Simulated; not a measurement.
# Mn2F6K2, PBEsol +U: a self-consistent calculation at fixed positions

Program: an electronic-structure code (development build), plane waves with its own PAW datasets. The cell is a known structure type with other elements put in, at an estimated volume. It was generated, and needn't be a real material.

## Input

Lengths are in Å, energies in eV and positions fractional. Keys for the starting density, mixing and convergence are left out.

```yaml
crystal:
  lattice:
    - [0.0, 4.3476569, 4.3476569]
    - [4.3476569, 0.0, 4.3476569]
    - [4.3476569, 4.3476569, 0.0]
  atoms:
    - { symbol: Mn, position: [0.0, 0.0, 0.0], spin: 5.0 }
    - { symbol: Mn, position: [0.5, 0.5, 0.5], spin: -5.0 }
    - { symbol: F, position: [0.75, 0.25, 0.25] }
    - { symbol: F, position: [0.25, 0.75, 0.75] }
    - { symbol: F, position: [0.25, 0.75, 0.25] }
    - { symbol: F, position: [0.75, 0.25, 0.75] }
    - { symbol: F, position: [0.25, 0.25, 0.75] }
    - { symbol: F, position: [0.75, 0.75, 0.25] }
    - { symbol: K, position: [0.25, 0.25, 0.25] }
    - { symbol: K, position: [0.75, 0.75, 0.75] }
kpoints:
  mp_grid: { grid: [4, 4, 4], shift: [0.0, 0.0, 0.0] }
magnetization:
  spin_polarized: true
scf:
  occupations: { method: fermi_dirac }
hamiltonian:
  pseudopotentials: { kind: paw }
  xc: pbesol
  hubbard:
    projectors: all-electron-ortho-atomic
    sites: [{ species: Mn, l: d, u_eff: 1.61 }]
basis:
  ecutwfc: 420
```

## Result

- Free energy: -15579.6898 eV per cell, -1557.9690 eV per atom (its zero depends on the PAW datasets)
- Energy extrapolated to zero smearing: -15579.6898 eV per cell
- Valence electrons: 90
- k-points at the start of the run: 8
- Spin: collinear
- Total spin moment of the cell: about 0.0 μB

Electrons near each atom are the smooth valence density's integral over a sphere (radii in Å: Mn 1.40, F 0.96, K 1.40). The spheres may overlap, only waves up to 11 Å⁻¹ are summed, and the values aren't ionic charges. The spin moments are the program's own, from other spheres that don't overlap.

| Atom | Electrons | Spin moment, μB |
|---|---|---|
| Mn 1 | 13.93 | 4.24 |
| Mn 2 | 13.93 | -4.24 |
| F 3 | 6.68 | 0.00 |
| F 4 | 6.68 | 0.00 |
| F 5 | 6.68 | 0.00 |
| F 6 | 6.68 | 0.00 |
| F 7 | 6.68 | 0.00 |
| F 8 | 6.68 | 0.00 |
| K 9 | 7.79 | 0.00 |
| K 10 | 7.79 | 0.00 |

Long-wave Fourier components of the smooth valence density, as its integral over the cell times exp(-iG·r), in electrons:

| h k l | d, Å | Re | Im |
|---|---|---|---|
| 0 1 1 | 4.348 | 23.9 | 0.00 |
| 1 0 1 | 4.348 | 23.9 | 0.00 |
| 1 1 0 | 4.348 | 23.9 | 0.00 |
| 0 1 -1 | 3.074 | 20.0 | 0.00 |
| 1 0 -1 | 3.074 | 20.0 | 0.00 |
| 1 1 2 | 3.074 | 20.0 | 0.00 |
| 1 2 1 | 3.074 | 20.0 | 0.00 |
| 1 -1 0 | 3.074 | 20.0 | 0.00 |
| 2 1 1 | 3.074 | 20.0 | 0.00 |
| 0 0 2 | 2.510 | -19.4 | 0.00 |
| 0 2 0 | 2.510 | -19.4 | 0.00 |
| 2 0 0 | 2.510 | -19.4 | 0.00 |
| 2 2 2 | 2.510 | -19.4 | 0.00 |
| 0 2 2 | 2.174 | 49.3 | 0.00 |

This state isn't known to be the ground state.
